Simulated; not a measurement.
# Ce2I3Cd, PBE +U: a self-consistent calculation at fixed positions

Program: an electronic-structure code (development build), plane waves with its own PAW datasets. The cell is a crystal's, with a point defect. It was generated, and needn't be a real material.

## Input

Lengths are in Å, energies in eV and positions fractional. Keys for the starting density, mixing and convergence are left out.

```yaml
crystal:
  lattice:
    - [-0.002986, 4.528924, 4.532725]
    - [4.512829, 0.001566, 4.528173]
    - [4.515041, 4.526585, -0.000647]
  atoms:
    - { symbol: Ce, position: [0.998565, 0.999978, 0.999625], spin: 1, spin_axis: [0.7062, 0.70801, -0.0001] }
    - { symbol: Ce, position: [0.254796, 0.239995, 0.239208], spin: 1, spin_axis: [0.7062, 0.70801, -0.0001] }
    - { symbol: I, position: [0.621371, 0.625363, 0.63019] }
    - { symbol: I, position: [0.123727, 0.625972, 0.629025] }
    - { symbol: Cd, position: [0.626105, 0.624756, 0.114239] }
    - { symbol: I, position: [0.61894, 0.130453, 0.619647] }
kpoints:
  mp_grid: { grid: [4, 4, 4], shift: [0.0, 0.0, 0.0] }
magnetization:
  noncollinear: true
  spin_orbit: false
scf:
  occupations: { method: fermi_dirac }
hamiltonian:
  pseudopotentials: { kind: paw }
  xc: pbe
  hubbard:
    projectors: all-electron-ortho-atomic
    sites: [{ species: Ce, l: f, u_eff: 5.53 }]
basis:
  ecutwfc: 420
```

## Result

- Free energy: -43942.6111 eV per cell, -7323.7685 eV per atom (its zero depends on the PAW datasets)
- Energy extrapolated to zero smearing: -43942.5052 eV per cell
- Valence electrons: 95
- k-points at the start of the run: 64
- Spin: spinor wavefunctions
- Total spin moment of the cell: about (3.0, 3.0, 0.0) μB

Electrons near each atom are the smooth valence density's integral over a sphere (radii in Å: Ce 1.40, I 1.40, Cd 1.40). The spheres may overlap, only waves up to 11 Å⁻¹ are summed, and the values aren't ionic charges. The spin moments are the program's own, under a smooth weight round each atom that overlaps its neighbours', so an atom can show some of a neighbour's spin and they needn't add up to the total.

| Atom | Electrons | Spin moment (x, y, z), μB |
|---|---|---|
| Ce 1 | 9.24 | 0.85, 0.86, 0.00 |
| Ce 2 | 9.24 | 0.85, 0.85, 0.00 |
| I 3 | 15.14 | 0.00, 0.00, 0.00 |
| I 4 | 15.14 | 0.00, 0.00, 0.00 |
| Cd 5 | 18.71 | 0.01, 0.01, 0.00 |
| I 6 | 15.13 | 0.00, 0.00, 0.00 |

Eigenvalues of the Hubbard occupation matrices (spin and orbital together):

- Ce 1 4f: 0.00 0.00 0.00 0.00 0.00 0.00 0.00 0.01 0.01 0.01 0.01 0.01 0.01 1.00
- Ce 2 4f: 0.00 0.00 0.00 0.00 0.00 0.00 0.00 0.00 0.01 0.01 0.01 0.01 0.01 1.00

Long-wave Fourier components of the smooth valence density, as its integral over the cell times exp(-iG·r), in electrons:

| h k l | d, Å | Re | Im |
|---|---|---|---|
| 1 0 0 | 5.228 | -14.5 | 13.5 |
| 0 0 1 | 5.224 | -7.55 | 10.3 |
| 1 1 1 | 5.223 | -13.6 | -14.8 |
| 0 1 0 | 5.221 | -13.6 | 13.6 |
| 1 1 0 | 4.531 | 0.11 | -3.50 |
| 1 0 1 | 4.527 | 0.05 | 3.12 |
| 0 1 1 | 4.515 | -1.94 | 2.32 |
| 2 1 1 | 3.204 | 13.3 | 2.09 |
| 0 1 -1 | 3.201 | 6.78 | 2.15 |
| 1 0 -1 | 3.200 | 6.70 | 0.84 |
| 1 -1 0 | 3.197 | 13.4 | -1.20 |
| 1 1 2 | 3.197 | 6.68 | -0.16 |
| 1 2 1 | 3.196 | 13.2 | 1.56 |
| 2 1 0 | 2.733 | 19.3 | 19.3 |

This state isn't known to be the ground state. An open f shell has many self-consistent states, and a run often ends in a higher one.
